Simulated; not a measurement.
# Zn2Ir2Ba2, PBEsol with spin-orbit coupling: a self-consistent calculation at fixed positions

Program: an electronic-structure code (development build), plane waves with its own PAW datasets. The cell is a known structure type with other elements put in, then strained and with its atoms displaced. It was generated, and needn't be a real material.

## Input

Lengths are in Å, energies in eV and positions fractional. Keys for the starting density, mixing and convergence are left out.

```yaml
crystal:
  lattice:
    - [4.666529, 0.059894, -0.152525]
    - [-2.281395, 3.900225, 0.106558]
    - [-0.308862, 0.070839, 9.269374]
  atoms:
    - { symbol: Zn, position: [0.307179, 0.576239, 0.785587] }
    - { symbol: Zn, position: [0.664728, 0.299236, 0.246961] }
    - { symbol: Ir, position: [0.34715, 0.653357, 0.236183], spin: 1, spin_axis: [-0.0333, 0.00764, 0.99942] }
    - { symbol: Ir, position: [0.714542, 0.374387, 0.749379], spin: 1, spin_axis: [-0.0333, 0.00764, 0.99942] }
    - { symbol: Ba, position: [0.002482, 0.048905, 0.005862] }
    - { symbol: Ba, position: [0.98792, 0.997172, 0.513068] }
kpoints:
  mp_grid: { grid: [5, 5, 2], shift: [0.0, 0.5, 0.0] }
magnetization:
  noncollinear: true
  spin_orbit: true
scf:
  occupations: { method: fermi_dirac, width: 0.0135 }
hamiltonian:
  pseudopotentials: { kind: paw_fr }
  xc: pbesol
basis:
  ecutwfc: 420
```

## Result

- Free energy: -41956.2041 eV per cell, -6992.7007 eV per atom (its zero depends on the PAW datasets)
- Energy extrapolated to zero smearing: -41956.2033 eV per cell
- Valence electrons: 78
- k-points at the start of the run: 50
- Spin: spinor wavefunctions, with every site's spin moment under 0.01 μB

Electrons near each atom are the smooth valence density's integral over a sphere (radii in Å: Zn 1.40, Ir 1.40, Ba 1.40). The spheres may overlap, only waves up to 11 Å⁻¹ are summed, and the values aren't ionic charges.

| Atom | Electrons |
|---|---|
| Zn 1 | 11.35 |
| Zn 2 | 11.24 |
| Ir 3 | 15.75 |
| Ir 4 | 15.81 |
| Ba 5 | 7.38 |
| Ba 6 | 7.34 |

Long-wave Fourier components of the smooth valence density, as its integral over the cell times exp(-iG·r), in electrons:

| h k l | d, Å | Re | Im |
|---|---|---|---|
| 0 0 1 | 9.253 | 4.14 | 0.18 |
| 0 0 2 | 4.627 | -34.2 | 0.12 |
| 1 0 0 | 4.055 | -7.74 | 1.59 |
| 1 -1 0 | 3.960 | -8.36 | 5.30 |
| 0 1 0 | 3.929 | -17.2 | -4.74 |
| 1 0 -1 | 3.783 | 3.64 | -9.24 |
| 1 -1 -1 | 3.729 | -6.15 | 1.00 |
| 1 0 1 | 3.648 | -6.06 | 2.85 |
| 0 1 1 | 3.638 | 2.32 | -6.45 |
| 0 1 -1 | 3.595 | -7.42 | 6.75 |
| 1 -1 1 | 3.558 | 4.03 | 6.91 |
| 1 0 -2 | 3.126 | 20.1 | -0.73 |
| 1 -1 -2 | 3.110 | 24.9 | -0.43 |
| 0 0 3 | 3.084 | -8.22 | 1.95 |

This state isn't known to be the ground state.
